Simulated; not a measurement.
# Be2Sb4, PBE: a self-consistent calculation at fixed positions

Program: an electronic-structure code (development build), plane waves with its own PAW datasets. The cell is a known structure type with other elements put in, at an estimated volume. It was generated, and needn't be a real material.

## Input

Lengths are in Å, energies in eV and positions fractional. Keys for the starting density, mixing and convergence are left out.

```yaml
crystal:
  lattice:
    - [3.607582, 0.0, 0.0]
    - [0.0, 3.607582, 0.0]
    - [0.0, 0.0, 10.195412]
  atoms:
    - { symbol: Be, position: [0.25, 0.75, 0.25] }
    - { symbol: Be, position: [0.75, 0.25, 0.75] }
    - { symbol: Sb, position: [0.25, 0.25, 0.3912] }
    - { symbol: Sb, position: [0.25, 0.25, 0.8912] }
    - { symbol: Sb, position: [0.75, 0.75, 0.6088] }
    - { symbol: Sb, position: [0.75, 0.75, 0.1088] }
kpoints:
  mp_grid: { grid: [5, 5, 2], shift: [0.0, 0.0, 0.5] }
magnetization:
  spin_polarized: false
scf:
  occupations: { method: cold, width: 0.0666 }
  lower_state_search: "off"
hamiltonian:
  pseudopotentials: { kind: paw }
  xc: pbe
basis:
  ecutwfc: 420
```

## Result

- Free energy: -26120.0326 eV per cell, -4353.3388 eV per atom (its zero depends on the PAW datasets)
- Energy extrapolated to zero smearing: -26120.0324 eV per cell
- Valence electrons: 64
- k-points at the start of the run: 6
- Spin: not polarised

Electrons near each atom are the smooth valence density's integral over a sphere (radii in Å: Be 1.31, Sb 1.40). The spheres may overlap, only waves up to 11 Å⁻¹ are summed, and the values aren't ionic charges.

| Atom | Electrons |
|---|---|
| Be 1 | 2.35 |
| Be 2 | 2.35 |
| Sb 3 | 13.10 |
| Sb 4 | 13.10 |
| Sb 5 | 13.10 |
| Sb 6 | 13.10 |

Long-wave Fourier components of the smooth valence density, as its integral over the cell times exp(-iG·r), in electrons:

| h k l | d, Å | Re | Im |
|---|---|---|---|
| 0 0 2 | 5.098 | 7.11 | 0.00 |
| 0 1 1 | 3.401 | 1.72 | 0.00 |
| 0 1 -1 | 3.401 | -1.72 | 0.00 |
| 1 0 1 | 3.401 | -1.72 | 0.00 |
| 1 0 -1 | 3.401 | 1.72 | 0.00 |
| 0 1 2 | 2.945 | 34.0 | 0.00 |
| 0 1 -2 | 2.945 | -34.0 | 0.00 |
| 1 0 2 | 2.945 | 34.0 | 0.00 |
| 1 0 -2 | 2.945 | -34.0 | 0.00 |
| 1 1 0 | 2.551 | -29.9 | 0.00 |
| 1 -1 0 | 2.551 | 29.9 | 0.00 |
| 0 0 4 | 2.549 | -27.2 | 0.00 |
| 0 1 3 | 2.474 | -0.50 | 0.00 |
| 0 1 -3 | 2.474 | 0.50 | 0.00 |

This state isn't known to be the ground state.
